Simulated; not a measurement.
# Li2Cr2F8, a composed functional +U: a self-consistent calculation at fixed positions

Program: an electronic-structure code (development build), plane waves with its own PAW datasets. The cell is a known structure type with other elements put in, at an estimated volume. It was generated, and needn't be a real material.

## Input

Lengths are in Å, energies in eV and positions fractional. Keys for the starting density, mixing and convergence are left out.

```yaml
crystal:
  lattice:
    - [3.45882628, 0.0, 0.0]
    - [1.72941314, -7.15876796, 0.0]
    - [0.0, 0.0, -5.04560936]
  atoms:
    - { symbol: Li, position: [0.3083, 0.3834, 0.75], spin: 0.0 }
    - { symbol: Li, position: [0.6917, 0.6166, 0.25], spin: 0.0 }
    - { symbol: Cr, position: [0.0822, 0.8356, 0.75], spin: 3.0 }
    - { symbol: Cr, position: [0.9178, 0.1644, 0.25], spin: -3.0 }
    - { symbol: F, position: [0.1672, 0.6656, 0.4962], spin: 0.0 }
    - { symbol: F, position: [0.8328, 0.3344, 0.9962], spin: 0.0 }
    - { symbol: F, position: [0.8328, 0.3344, 0.5038], spin: 0.0 }
    - { symbol: F, position: [0.1672, 0.6656, 0.0038], spin: 0.0 }
    - { symbol: F, position: [0.0, 0.0, 0.0], spin: 0.0 }
    - { symbol: F, position: [0.0, 0.0, 0.5], spin: 0.0 }
    - { symbol: F, position: [0.5827, 0.8346, 0.75], spin: 0.0 }
    - { symbol: F, position: [0.4173, 0.1654, 0.25], spin: 0.0 }
kpoints:
  mp_grid: { grid: [5, 3, 4], shift: [0.5, 0.5, 0.5] }
magnetization:
  spin_polarized: true
scf:
  occupations: { method: fermi_dirac }
  lower_state_search: "off"
hamiltonian:
  pseudopotentials: { kind: paw }
  xc:
    exchange: { pbe: { weight: 1.0, kappa: 1.089, mu: 0.2525 } }
    correlation: { lda: 1.0 }
  hubbard:
    projectors: all-electron-ortho-atomic
    sites: [{ species: Cr, l: d, u_eff: 5.93 }]
basis:
  ecutwfc: 420
```

## Result

- Free energy: -13825.1221 eV per cell, -1152.0935 eV per atom (its zero depends on the PAW datasets)
- Energy extrapolated to zero smearing: -13825.1221 eV per cell
- Valence electrons: 90
- k-points at the start of the run: 16
- Spin: collinear
- Total spin moment of the cell: about 0.0 μB

Electrons near each atom are the smooth valence density's integral over a sphere (radii in Å: Li 1.40, Cr 1.40, F 0.96). The spheres may overlap, only waves up to 11 Å⁻¹ are summed, and the values aren't ionic charges. The spin moments are the program's own, from other spheres that don't overlap.

| Atom | Electrons | Spin moment, μB |
|---|---|---|
| Li 1 | 2.66 | 0.00 |
| Li 2 | 2.66 | 0.00 |
| Cr 3 | 16.85 | 2.20 |
| Cr 4 | 16.85 | -2.20 |
| F 5 | 6.84 | 0.01 |
| F 6 | 6.84 | -0.01 |
| F 7 | 6.84 | -0.01 |
| F 8 | 6.84 | 0.01 |
| F 9 | 7.00 | 0.00 |
| F 10 | 7.00 | 0.00 |
| F 11 | 6.99 | 0.04 |
| F 12 | 6.99 | -0.04 |

Long-wave Fourier components of the smooth valence density, as its integral over the cell times exp(-iG·r), in electrons:

| h k l | d, Å | Re | Im |
|---|---|---|---|
| 0 1 0 | 7.159 | 15.7 | 0.00 |
| 0 1 1 | 4.124 | -26.0 | 0.00 |
| 0 1 -1 | 4.124 | 26.0 | 0.00 |
| 0 2 0 | 3.579 | -14.7 | 0.00 |
| 1 0 0 | 3.362 | 29.0 | 0.00 |
| 1 1 0 | 3.362 | 29.0 | 0.00 |
| 0 2 1 | 2.919 | -29.6 | 0.00 |
| 0 2 -1 | 2.919 | 29.6 | 0.00 |
| 1 2 0 | 2.801 | -7.36 | 0.00 |
| 1 -1 0 | 2.801 | -7.36 | 0.00 |
| 1 0 1 | 2.798 | 6.25 | 0.00 |
| 1 0 -1 | 2.798 | -6.25 | 0.00 |
| 1 1 1 | 2.798 | -6.25 | 0.00 |
| 1 1 -1 | 2.798 | 6.25 | 0.00 |

This state isn't known to be the ground state.
